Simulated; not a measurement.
# Pt4In2La4, r2SCAN: a self-consistent calculation at fixed positions

Program: an electronic-structure code (development build), plane waves with its own PAW datasets. The cell is a known structure type with other elements put in, then strained and with its atoms displaced. It was generated, and needn't be a real material.

## Input

Lengths are in Å, energies in eV and positions fractional. Keys for the starting density, mixing and convergence are left out.

```yaml
crystal:
  lattice:
    - [4.993845, 2.974837, -0.064223]
    - [5.106678, -3.168254, 0.087979]
    - [1.842199, 0.16979, -7.91959]
  atoms:
    - { symbol: Pt, position: [0.348427, 0.968355, 0.037617] }
    - { symbol: Pt, position: [0.997536, 0.741072, 0.514907] }
    - { symbol: Pt, position: [0.726959, 0.932578, 0.03423] }
    - { symbol: Pt, position: [0.01642, 0.243147, 0.524393] }
    - { symbol: In, position: [0.20818, 0.855652, 0.753195] }
    - { symbol: In, position: [0.848713, 0.146982, 0.220022] }
    - { symbol: La, position: [0.527657, 0.215541, 0.691164] }
    - { symbol: La, position: [0.784618, 0.515678, 0.877541] }
    - { symbol: La, position: [0.501713, 0.744443, 0.347235] }
    - { symbol: La, position: [0.161497, 0.530617, 0.158567] }
kpoints:
  mp_grid: { grid: [4, 4, 3], shift: [0.5, 0.5, 0.5] }
magnetization:
  spin_polarized: false
scf:
  occupations: { method: gaussian, width: 0.1477 }
  lower_state_search: "off"
hamiltonian:
  pseudopotentials: { kind: paw }
  xc: r2scan
basis:
  ecutwfc: 500
```

## Result

- Free energy: -86435.9169 eV per cell, -8643.5917 eV per atom (its zero depends on the PAW datasets)
- Energy extrapolated to zero smearing: -86435.8810 eV per cell
- Valence electrons: 142
- k-points at the start of the run: 24
- Spin: not polarised

Electrons near each atom are the smooth valence density's integral over a sphere (radii in Å: Pt 1.40, In 1.40, La 1.40). The spheres may overlap, only waves up to 11 Å⁻¹ are summed, and the values aren't ionic charges.

| Atom | Electrons |
|---|---|
| Pt 1 | 17.67 |
| Pt 2 | 16.95 |
| Pt 3 | 17.77 |
| Pt 4 | 16.96 |
| In 5 | 11.60 |
| In 6 | 11.67 |
| La 7 | 8.20 |
| La 8 | 8.29 |
| La 9 | 8.30 |
| La 10 | 8.28 |

Long-wave Fourier components of the smooth valence density, as its integral over the cell times exp(-iG·r), in electrons:

| h k l | d, Å | Re | Im |
|---|---|---|---|
| 0 0 1 | 7.916 | 4.86 | -3.45 |
| 0 1 0 | 5.320 | 27.9 | 11.7 |
| 1 0 0 | 5.096 | 19.0 | 2.05 |
| 1 1 0 | 4.917 | -0.92 | -5.04 |
| 1 1 1 | 4.677 | -9.72 | 1.55 |
| 1 0 1 | 4.633 | -20.6 | 6.41 |
| 0 1 1 | 4.585 | 18.4 | 3.44 |
| 0 1 -1 | 4.264 | 19.8 | 10.0 |
| 1 0 -1 | 4.005 | -35.0 | 5.50 |
| 0 0 2 | 3.958 | 23.5 | -19.3 |
| 1 1 -1 | 3.810 | -13.2 | -2.84 |
| 1 1 2 | 3.492 | -12.2 | 1.85 |
| 1 0 2 | 3.399 | 8.17 | -2.29 |
| 0 1 2 | 3.302 | 3.30 | -4.77 |

This state isn't known to be the ground state.
